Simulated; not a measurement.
# Na4Mg2Pb2, r2SCAN: a self-consistent calculation at fixed positions

Program: an electronic-structure code (development build), plane waves with its own PAW datasets. The cell is strained, with displaced atoms. It was generated, and needn't be a real material.

## Input

Lengths are in Å, energies in eV and positions fractional. Keys for the starting density, mixing and convergence are left out.

```yaml
crystal:
  lattice:
    - [5.176157, 0.001717, 0.036623]
    - [-2.586591, 4.382289, -0.062619]
    - [0.072895, -0.101832, 10.134154]
  atoms:
    - { symbol: Na, position: [0.329847, 0.64351, 0.56373] }
    - { symbol: Na, position: [0.641386, 0.360066, 0.092566] }
    - { symbol: Na, position: [0.295298, 0.680138, 0.95445] }
    - { symbol: Na, position: [0.698254, 0.27482, 0.416874] }
    - { symbol: Mg, position: [0.917932, 0.97302, 0.265458] }
    - { symbol: Mg, position: [0.995045, 0.949604, 0.746322] }
    - { symbol: Pb, position: [0.296318, 0.674061, 0.276056] }
    - { symbol: Pb, position: [0.60049, 0.199988, 0.711647] }
kpoints:
  mp_grid: { grid: [4, 4, 2], shift: [0.0, 0.5, 0.0] }
magnetization:
  spin_polarized: false
scf:
  occupations: { method: fermi_dirac }
  lower_state_search: "off"
hamiltonian:
  pseudopotentials: { kind: paw }
  xc: r2scan
basis:
  ecutwfc: 500
```

## Result

- Free energy: -33649.8169 eV per cell, -4206.2271 eV per atom (its zero depends on the PAW datasets)
- Energy extrapolated to zero smearing: -33649.8042 eV per cell
- Valence electrons: 84
- k-points at the start of the run: 16
- Spin: not polarised

Electrons near each atom are the smooth valence density's integral over a sphere (radii in Å: Na 1.40, Mg 1.40, Pb 1.40). The spheres may overlap, only waves up to 11 Å⁻¹ are summed, and the values aren't ionic charges.

| Atom | Electrons |
|---|---|
| Na 1 | 8.33 |
| Na 2 | 8.22 |
| Na 3 | 8.22 |
| Na 4 | 8.36 |
| Mg 5 | 8.84 |
| Mg 6 | 8.81 |
| Pb 7 | 12.21 |
| Pb 8 | 12.17 |

Long-wave Fourier components of the smooth valence density, as the integral over the cell of the density times exp(-iG·r), in electrons:

| h k l | d, Å | Re | Im |
|---|---|---|---|
| 0 0 1 | 10.132 | -6.42 | -3.36 |
| 0 0 2 | 5.066 | -18.4 | -2.14 |
| 1 0 0 | 4.458 | -9.09 | -0.43 |
| 1 -1 0 | 4.455 | -17.2 | 2.69 |
| 0 1 0 | 4.383 | 0.36 | 2.77 |
| 1 -1 1 | 4.112 | 11.6 | -3.81 |
| 1 0 1 | 4.084 | 0.74 | -4.45 |
| 1 0 -1 | 4.078 | 1.11 | -0.22 |
| 0 1 -1 | 4.052 | -8.24 | -4.37 |
| 1 -1 -1 | 4.045 | -3.61 | -5.38 |
| 0 1 1 | 3.993 | 2.82 | 10.7 |
| 1 -1 2 | 3.383 | -18.1 | -0.33 |
| 0 0 3 | 3.377 | 12.9 | -1.20 |
| 1 0 2 | 3.350 | -9.56 | 1.70 |

This state isn't known to be the ground state.
